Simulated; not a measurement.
# Ni2Ga4Nd2, a composed functional: a self-consistent calculation at fixed positions

Program: an electronic-structure code (development build), plane waves with its own PAW datasets. The cell is strained, with displaced atoms. It was generated, and needn't be a real material.

## Input

Lengths are in Å, energies in eV and positions fractional. Keys for the starting density, mixing and convergence are left out.

```yaml
crystal:
  lattice:
    - [4.097302, -0.007347, 0.084727]
    - [2.064042, -8.830061, 0.129048]
    - [-0.083535, 0.040796, -4.114303]
  atoms:
    - { symbol: Ni, position: [0.401367, 0.182494, 0.522359] }
    - { symbol: Ni, position: [0.521593, 0.851336, 0.437858] }
    - { symbol: Ga, position: [0.955467, 0.040771, 0.457684] }
    - { symbol: Nd, position: [0.063857, 0.729564, 0.99554] }
    - { symbol: Nd, position: [0.965303, 0.273826, 0.012293] }
    - { symbol: Ga, position: [0.285673, 0.413797, 0.512145] }
    - { symbol: Ga, position: [0.715966, 0.586787, 0.536245] }
    - { symbol: Ga, position: [0.503371, 0.961101, 0.992899] }
kpoints:
  mp_grid: { grid: [5, 2, 5], shift: [0.5, 0.0, 0.5] }
magnetization:
  spin_polarized: false
scf:
  occupations: { method: cold, width: 0.0112 }
  lower_state_search: "off"
hamiltonian:
  pseudopotentials: { kind: paw }
  xc: { exchange: { pbe: 0.61, slater: 0.39 }, correlation: pbe }
basis:
  ecutwfc: 420
```

## Result

- Free energy: -41025.2754 eV per cell, -5128.1594 eV per atom (its zero depends on the PAW datasets)
- Energy extrapolated to zero smearing: -41025.2749 eV per cell
- Valence electrons: 116
- k-points at the start of the run: 26
- Spin: not polarised

Electrons near each atom are the smooth valence density's integral over a sphere (radii in Å: Ni 1.38, Ga 1.40, Nd 1.40). The spheres may overlap, only waves up to 11 Å⁻¹ are summed, and the values aren't ionic charges.

| Atom | Electrons |
|---|---|
| Ni 1 | 18.04 |
| Ni 2 | 17.98 |
| Ga 3 | 12.22 |
| Nd 4 | 11.55 |
| Nd 5 | 11.61 |
| Ga 6 | 12.52 |
| Ga 7 | 12.18 |
| Ga 8 | 12.43 |

Long-wave Fourier components of the smooth valence density, as its integral over the cell times exp(-iG·r), in electrons:

| h k l | d, Å | Re | Im |
|---|---|---|---|
| 0 1 0 | 8.825 | 16.7 | -1.93 |
| 0 2 0 | 4.412 | -4.39 | 3.39 |
| 0 0 1 | 4.111 | -31.9 | -3.27 |
| 1 1 0 | 3.991 | -27.3 | -5.60 |
| 1 0 0 | 3.986 | -15.8 | -5.18 |
| 0 1 -1 | 3.755 | -3.16 | 14.8 |
| 0 1 1 | 3.699 | 4.92 | 0.25 |
| 1 2 0 | 3.365 | 4.54 | -4.94 |
| 1 -1 0 | 3.356 | 1.95 | 6.53 |
| 0 2 -1 | 3.038 | -14.4 | 6.66 |
| 0 2 1 | 2.979 | -1.14 | 6.83 |
| 0 3 0 | 2.942 | -6.42 | 8.15 |
| 1 1 -1 | 2.929 | 14.4 | 1.26 |
| 1 0 -1 | 2.914 | 20.2 | 2.96 |

This state isn't known to be the ground state.
